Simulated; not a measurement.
# Co2VGa, PBE0: a self-consistent calculation at fixed positions

Program: an electronic-structure code (development build), plane waves with its own PAW datasets. The cell matches entry 1524871 of the Crystallography Open Database, at 0.997 times its volume per atom.

## Input

Lengths are in Å, energies in eV and positions fractional. Keys for the starting density, mixing and convergence are left out.

```yaml
crystal:
  lattice:
    - [0.0, 2.88812, 2.88812]
    - [2.88812, 0.0, 2.88812]
    - [2.88812, 2.88812, 0.0]
  atoms:
    - { symbol: Co, position: [0.25, 0.25, 0.25] }
    - { symbol: Co, position: [0.75, 0.75, 0.75] }
    - { symbol: V, position: [0.5, 0.5, 0.5] }
    - { symbol: Ga, position: [0.0, 0.0, 0.0] }
kpoints:
  mp_grid: { grid: [3, 3, 3], shift: [0, 0, 0] }
magnetization:
  spin_polarized: false
scf:
  occupations: { method: fermi_dirac, width: 0.0236 }
hamiltonian:
  pseudopotentials: { kind: paw }
  xc: pbe0
basis:
  ecutwfc: 420
```

## Result

The hybrid ran on the mesh above. Its free energy and density were then corrected to a 5×5×5 mesh, by adding the change that a PBE run showed between the two meshes.

- Free energy: -16942.4617 eV per cell, -4235.6154 eV per atom (its zero depends on the PAW datasets)
- Valence electrons: 60
- k-points at the start of the run: 4
- Spin: not polarised

Electrons near each atom are the smooth valence density's integral over a sphere (radii in Å: Co 1.39, V 1.40, Ga 1.40). The spheres may overlap, only waves up to 11 Å⁻¹ are summed, and the values aren't ionic charges.

| Atom | Electrons |
|---|---|
| Co 1 | 16.96 |
| Co 2 | 16.96 |
| V 3 | 12.23 |
| Ga 4 | 12.42 |

Long-wave Fourier components of the smooth valence density, as its integral over the cell times exp(-iG·r), in electrons:

| h k l | d, Å | Re | Im |
|---|---|---|---|
| 0 0 1 | 3.335 | 0.73 | 0.00 |
| 0 1 0 | 3.335 | 0.73 | 0.00 |
| 1 0 0 | 3.335 | 0.73 | 0.00 |
| 1 1 1 | 3.335 | 0.73 | 0.00 |
| 0 1 1 | 2.888 | -7.93 | 0.00 |
| 1 0 1 | 2.888 | -7.93 | 0.00 |
| 1 1 0 | 2.888 | -7.93 | 0.00 |
| 1 2 1 | 2.042 | 32.3 | 0.00 |
| 2 1 1 | 2.042 | 32.3 | 0.00 |
| 0 1 -1 | 2.042 | 32.3 | 0.00 |
| 1 0 -1 | 2.042 | 32.3 | 0.00 |
| 1 1 2 | 2.042 | 32.3 | 0.00 |
| 1 -1 0 | 2.042 | 32.3 | 0.00 |
| 0 1 2 | 1.742 | 1.53 | 0.00 |

This state isn't known to be the ground state.
